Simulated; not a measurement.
# O3CoLa, a composed functional: a self-consistent calculation at fixed positions

Program: an electronic-structure code (development build), plane waves with its own PAW datasets. The cell is a known structure type with other elements put in, then strained and with its atoms displaced. It was generated, and needn't be a real material.

## Input

Lengths are in Å, energies in eV and positions fractional. Keys for the starting density, mixing and convergence are left out.

```yaml
crystal:
  lattice:
    - [3.899604, -0.007933, -0.005518]
    - [-0.007933, 3.898732, -0.0086]
    - [-0.005518, -0.0086, 3.877743]
  atoms:
    - { symbol: O, position: [0.472472, 0.504831, 0.028729], spin: 0.0 }
    - { symbol: O, position: [0.937218, 0.446435, 0.493937], spin: 0.0 }
    - { symbol: O, position: [0.552741, 0.025876, 0.475738], spin: 0.0 }
    - { symbol: Co, position: [0.444852, 0.554879, 0.519448], spin: 3.0 }
    - { symbol: La, position: [0.961314, 0.000819, 0.990164], spin: 0.0 }
kpoints:
  mp_grid: { grid: [5, 5, 5], shift: [0.0, 0.0, 0.0] }
magnetization:
  spin_polarized: true
scf:
  occupations: { method: cold, width: 0.0326 }
hamiltonian:
  pseudopotentials: { kind: paw }
  xc:
    exchange: { pbe: { weight: 1.0, kappa: 1.286, mu: 0.1715 } }
    correlation: lyp
basis:
  ecutwfc: 420
```

## Result

- Free energy: -13009.2324 eV per cell, -2601.8465 eV per atom (its zero depends on the PAW datasets)
- Energy extrapolated to zero smearing: -13009.2327 eV per cell
- Valence electrons: 46
- k-points at the start of the run: 63
- Spin: collinear
- Total spin moment of the cell: about 0.1 μB

Electrons near each atom are the smooth valence density's integral over a sphere (radii in Å: O 0.95, Co 1.39, La 1.40). The spheres may overlap, only waves up to 11 Å⁻¹ are summed, and the values aren't ionic charges. The spin moments are the program's own, from other spheres that don't overlap.

| Atom | Electrons | Spin moment, μB |
|---|---|---|
| O 1 | 5.67 | 0.00 |
| O 2 | 5.64 | 0.00 |
| O 3 | 5.66 | 0.00 |
| Co 4 | 17.42 | 0.07 |
| La 5 | 8.14 | 0.00 |

Long-wave Fourier components of the smooth valence density, as the integral over the cell of the density times exp(-iG·r), in electrons:

| h k l | d, Å | Re | Im |
|---|---|---|---|
| 1 0 0 | 3.900 | -12.6 | -0.58 |
| 0 1 0 | 3.899 | -12.2 | 2.32 |
| 0 0 1 | 3.878 | -13.1 | 0.16 |
| 1 -1 0 | 2.763 | 8.26 | 9.87 |
| 0 1 -1 | 2.755 | 10.9 | -0.97 |
| 1 0 -1 | 2.754 | 9.81 | 1.11 |
| 1 1 0 | 2.752 | 12.6 | 0.62 |
| 1 0 1 | 2.746 | 10.9 | 1.20 |
| 0 1 1 | 2.743 | 9.57 | -2.74 |
| 1 -1 1 | 2.251 | 3.71 | -4.72 |
| 1 1 -1 | 2.249 | 0.51 | 0.30 |
| 1 -1 -1 | 2.249 | 5.00 | -7.04 |
| 1 1 1 | 2.239 | 0.91 | 3.04 |
| 2 0 0 | 1.950 | 15.3 | 7.83 |

This state isn't known to be the ground state.
